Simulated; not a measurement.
# SmBi, r2SCAN0: a self-consistent calculation at fixed positions

Program: an electronic-structure code (development build), plane waves with its own PAW datasets. The cell is a known structure type with other elements put in, at an estimated volume. It was generated, and needn't be a real material.

## Input

Lengths are in Å, energies in eV and positions fractional. Keys for the starting density, mixing and convergence are left out.

```yaml
crystal:
  lattice:
    - [0.0, 3.172214, 3.172214]
    - [3.172214, 0.0, 3.172214]
    - [3.172214, 3.172214, 0.0]
  atoms:
    - { symbol: Sm, position: [0.0, 0.0, 0.0] }
    - { symbol: Bi, position: [0.5, 0.5, 0.5] }
kpoints:
  mp_grid: { grid: [3, 3, 3], shift: [0, 0, 0] }
magnetization:
  spin_polarized: false
scf:
  occupations: { method: gaussian, width: 0.0123 }
hamiltonian:
  pseudopotentials: { kind: paw }
  xc: r2scan0
basis:
  ecutwfc: 500
```

## Result

The hybrid ran on the mesh above. Its free energy and density were then corrected to a 5×5×5 mesh, by adding the change that an r2SCAN run showed between the two meshes.

- Free energy: -20660.3531 eV per cell, -10330.1765 eV per atom (its zero depends on the PAW datasets)
- Valence electrons: 31
- Spin: not polarised

Electrons near each atom are the smooth valence density's integral over a sphere (radii in Å: Sm 1.40, Bi 1.40). The spheres may overlap, only waves up to 11 Å⁻¹ are summed, and the values aren't ionic charges.

| Atom | Electrons |
|---|---|
| Sm 1 | 13.72 |
| Bi 2 | 13.10 |

Long-wave Fourier components of the smooth valence density, as its integral over the cell times exp(-iG·r), in electrons:

| h k l | d, Å | Re | Im |
|---|---|---|---|
| 0 0 1 | 3.663 | 0.64 | 0.00 |
| 0 1 0 | 3.663 | 0.64 | 0.00 |
| 1 0 0 | 3.663 | 0.64 | 0.00 |
| 1 1 1 | 3.663 | 0.64 | 0.00 |
| 0 1 1 | 3.172 | 17.5 | 0.00 |
| 1 0 1 | 3.172 | 17.6 | 0.00 |
| 1 1 0 | 3.172 | 17.6 | 0.00 |
| 0 1 -1 | 2.243 | 11.6 | 0.00 |
| 1 0 -1 | 2.243 | 11.5 | 0.00 |
| 1 1 2 | 2.243 | 11.5 | 0.00 |
| 1 -1 0 | 2.243 | 11.5 | 0.00 |
| 1 2 1 | 2.243 | 11.5 | 0.00 |
| 2 1 1 | 2.243 | 11.5 | 0.00 |
| 0 1 2 | 1.913 | 0.89 | 0.00 |

This state isn't known to be the ground state.
